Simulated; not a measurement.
# In2F6, PBEsol: a self-consistent calculation at fixed positions

Program: an electronic-structure code (development build), plane waves with its own PAW datasets. The cell is strained, with displaced atoms. It was generated, and needn't be a real material.

## Input

Lengths are in Å, energies in eV and positions fractional. Keys for the starting density, mixing and convergence are left out.

```yaml
crystal:
  lattice:
    - [5.47745, -0.1005, 0.104739]
    - [-2.825761, 4.657093, 0.036218]
    - [-2.674958, 1.676476, 4.897258]
  atoms:
    - { symbol: In, position: [0.009729, 0.021772, 0.965656] }
    - { symbol: In, position: [0.493226, 0.525042, 0.501714] }
    - { symbol: F, position: [0.935171, 0.845292, 0.771283] }
    - { symbol: F, position: [0.25795, 0.342288, 0.743024] }
    - { symbol: F, position: [0.591775, 0.114691, 0.710409] }
    - { symbol: F, position: [0.174562, 0.24696, 0.239368] }
    - { symbol: F, position: [0.793107, 0.689883, 0.249679] }
    - { symbol: F, position: [0.360904, 0.843529, 0.28208] }
kpoints:
  mp_grid: { grid: [4, 4, 4], shift: [0.0, 0.0, 0.0] }
magnetization:
  spin_polarized: false
scf:
  occupations: { method: tetrahedron }
  lower_state_search: "off"
hamiltonian:
  pseudopotentials: { kind: paw }
  xc: pbesol
basis:
  ecutwfc: 420
```

## Result

- Free energy: -15851.9439 eV per cell, -1981.4930 eV per atom (its zero depends on the PAW datasets)
- Valence electrons: 68
- k-points at the start of the run: 36
- Spin: not polarised

Electrons near each atom are the smooth valence density's integral over a sphere (radii in Å: In 1.40, F 0.96). The spheres may overlap, only waves up to 11 Å⁻¹ are summed, and the values aren't ionic charges.

| Atom | Electrons |
|---|---|
| In 1 | 13.11 |
| In 2 | 11.84 |
| F 3 | 6.98 |
| F 4 | 6.88 |
| F 5 | 6.66 |
| F 6 | 6.71 |
| F 7 | 6.72 |
| F 8 | 6.76 |

Long-wave Fourier components of the smooth valence density, as its integral over the cell times exp(-iG·r), in electrons:

| h k l | d, Å | Re | Im |
|---|---|---|---|
| 0 0 1 | 4.915 | -2.09 | 2.02 |
| 1 -1 -1 | 4.532 | 3.16 | -3.68 |
| 1 0 0 | 4.481 | 0.70 | -5.76 |
| 0 1 0 | 4.345 | 6.25 | 0.77 |
| 1 -1 0 | 4.039 | 26.6 | 1.05 |
| 0 1 1 | 3.973 | 25.2 | 3.12 |
| 1 0 -1 | 3.829 | 23.9 | -1.27 |
| 1 0 1 | 2.959 | 14.1 | 1.47 |
| 1 -1 -2 | 2.900 | 4.63 | -0.38 |
| 0 1 -1 | 2.824 | 5.20 | -6.01 |
| 2 -1 -1 | 2.736 | 1.36 | -0.05 |
| 1 -2 -1 | 2.721 | 1.50 | 0.81 |
| 1 1 0 | 2.633 | 0.70 | 3.03 |
| 0 1 2 | 2.528 | -9.47 | 2.94 |

This state isn't known to be the ground state.
